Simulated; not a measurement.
# CsCdN3O6, r2SCAN: a self-consistent calculation at fixed positions

Program: an electronic-structure code (development build), plane waves with its own PAW datasets. The cell is strained, with displaced atoms. It was generated, and needn't be a real material.

## Input

Lengths are in Å, energies in eV and positions fractional. Keys for the starting density, mixing and convergence are left out.

```yaml
crystal:
  lattice:
    - [5.5262, 0.026868, 0.029054]
    - [0.026868, 5.372121, -0.115701]
    - [0.029054, -0.115701, 5.53522]
  atoms:
    - { symbol: Cs, position: [0.023636, 0.009638, 0.013459] }
    - { symbol: Cd, position: [0.506382, 0.505344, 0.444305] }
    - { symbol: "N", position: [0.989485, 0.49857, 0.498637] }
    - { symbol: "N", position: [0.514991, 0.980368, 0.519242] }
    - { symbol: "N", position: [0.492617, 0.511639, 0.993531] }
    - { symbol: O, position: [0.984974, 0.252278, 0.497433] }
    - { symbol: O, position: [0.972772, 0.767304, 0.504251] }
    - { symbol: O, position: [0.497273, 0.00991, 0.264515] }
    - { symbol: O, position: [0.506309, 0.996947, 0.79982] }
    - { symbol: O, position: [0.224678, 0.480014, 0.990368] }
    - { symbol: O, position: [0.762971, 0.493426, 0.015003] }
kpoints:
  mp_grid: { grid: [3, 4, 3], shift: [0.0, 0.0, 0.0] }
magnetization:
  spin_polarized: false
scf:
  occupations: { method: gaussian, width: 0.1695 }
  lower_state_search: "off"
hamiltonian:
  pseudopotentials: { kind: paw }
  xc: r2scan
basis:
  ecutwfc: 500
```

## Result

- Free energy: -18494.5141 eV per cell, -1681.3195 eV per atom (its zero depends on the PAW datasets)
- Energy extrapolated to zero smearing: -18494.4212 eV per cell
- Valence electrons: 80
- k-points at the start of the run: 19
- Spin: not polarised

Electrons near each atom are the smooth valence density's integral over a sphere (radii in Å: Cs 1.40, Cd 1.40, N 1.02, O 0.95). The spheres may overlap, only waves up to 11 Å⁻¹ are summed, and the values aren't ionic charges.

| Atom | Electrons |
|---|---|
| Cs 1 | 6.73 |
| Cd 2 | 18.42 |
| N 3 | 5.18 |
| N 4 | 4.80 |
| N 5 | 4.76 |
| O 6 | 5.69 |
| O 7 | 5.49 |
| O 8 | 5.56 |
| O 9 | 5.41 |
| O 10 | 5.49 |
| O 11 | 5.47 |

Long-wave Fourier components of the smooth valence density, as its integral over the cell times exp(-iG·r), in electrons:

| h k l | d, Å | Re | Im |
|---|---|---|---|
| 0 0 1 | 5.531 | -12.9 | -6.13 |
| 1 0 0 | 5.526 | -14.3 | 1.87 |
| 0 1 0 | 5.368 | -14.7 | -0.03 |
| 0 1 -1 | 3.937 | 6.69 | -7.01 |
| 1 0 1 | 3.931 | 6.28 | 1.27 |
| 1 0 -1 | 3.888 | 5.04 | -7.70 |
| 1 1 0 | 3.870 | 4.69 | -2.43 |
| 1 -1 0 | 3.831 | 6.42 | 0.82 |
| 0 1 1 | 3.773 | 5.37 | 3.45 |
| 1 -1 1 | 3.207 | -3.87 | -5.48 |
| 1 1 -1 | 3.206 | -1.38 | 5.47 |
| 1 1 1 | 3.137 | -3.76 | -4.77 |
| 1 -1 -1 | 3.095 | -1.42 | 4.46 |
| 0 0 2 | 2.766 | 29.4 | 10.2 |

This state isn't known to be the ground state.
